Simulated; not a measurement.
# Mg2N4Be4, a composed functional: a self-consistent calculation at fixed positions

Program: an electronic-structure code (development build), plane waves with its own PAW datasets. The cell is a slab in vacuum. It was generated, and needn't be a real material.

## Input

Lengths are in Å, energies in eV and positions fractional. Keys for the starting density, mixing and convergence are left out.

```yaml
crystal:
  lattice:
    - [5.014229, 0.0, 0.0]
    - [0.018864, -4.968031, 0.0]
    - [0.0, 0.0, 11.272086]
  atoms:
    - { symbol: Mg, position: [0.255983, 0.982313, 0.07221] }
    - { symbol: Mg, position: [0.710913, 0.030799, 0.198588] }
    - { symbol: "N", position: [0.56883, 0.283722, 0.071691] }
    - { symbol: "N", position: [0.084798, 0.29918, 0.198212] }
    - { symbol: "N", position: [0.912158, 0.718401, 0.070806] }
    - { symbol: "N", position: [0.430674, 0.738496, 0.193671] }
    - { symbol: Be, position: [0.588419, 0.636712, 0.040394] }
    - { symbol: Be, position: [0.080874, 0.649743, 0.215648] }
    - { symbol: Be, position: [0.887425, 0.39006, 0.064087] }
    - { symbol: Be, position: [0.423418, 0.377764, 0.201448] }
kpoints:
  mp_grid: { grid: [4, 4, 1], shift: [0.5, 0.0, 0.0] }
magnetization:
  spin_polarized: false
scf:
  occupations: { method: cold, width: 0.0673 }
  lower_state_search: "off"
hamiltonian:
  pseudopotentials: { kind: paw }
  xc: { exchange: r2scan, correlation: pbesol }
basis:
  ecutwfc: 500
```

## Result

- Free energy: -5778.0303 eV per cell, -577.8030 eV per atom (its zero depends on the PAW datasets)
- Energy extrapolated to zero smearing: -5778.0303 eV per cell
- Valence electrons: 48
- k-points at the start of the run: 8
- Spin: not polarised

Electrons near each atom are the smooth valence density's integral over a sphere (radii in Å: Mg 1.40, N 1.02, Be 1.31). The spheres may overlap, only waves up to 11 Å⁻¹ are summed, and the values aren't ionic charges.

| Atom | Electrons |
|---|---|
| Mg 1 | 9.44 |
| Mg 2 | 9.50 |
| N 3 | 5.08 |
| N 4 | 4.93 |
| N 5 | 5.01 |
| N 6 | 4.97 |
| Be 7 | 2.69 |
| Be 8 | 2.56 |
| Be 9 | 3.27 |
| Be 10 | 3.06 |

Long-wave Fourier components of the smooth valence density, as the integral over the cell of the density times exp(-iG·r), in electrons:

| h k l | d, Å | Re | Im |
|---|---|---|---|
| 0 0 1 | 11.272 | 28.3 | -31.7 |
| 0 0 2 | 5.636 | -3.25 | -28.5 |
| 1 0 0 | 5.014 | -2.94 | 0.06 |
| 0 1 0 | 4.968 | 9.88 | -0.24 |
| 1 0 1 | 4.581 | -0.36 | 0.93 |
| 1 0 -1 | 4.581 | -2.66 | -3.62 |
| 0 1 1 | 4.546 | 5.05 | -6.39 |
| 0 1 -1 | 4.546 | 6.88 | 7.69 |
| 0 0 3 | 3.757 | -10.5 | -7.43 |
| 1 0 2 | 3.746 | 0.35 | -1.76 |
| 1 0 -2 | 3.746 | 1.72 | -5.65 |
| 0 1 2 | 3.727 | -1.17 | -5.32 |
| 0 1 -2 | 3.727 | -1.14 | 8.95 |
| 1 1 0 | 3.536 | -1.13 | -0.05 |

This state isn't known to be the ground state.
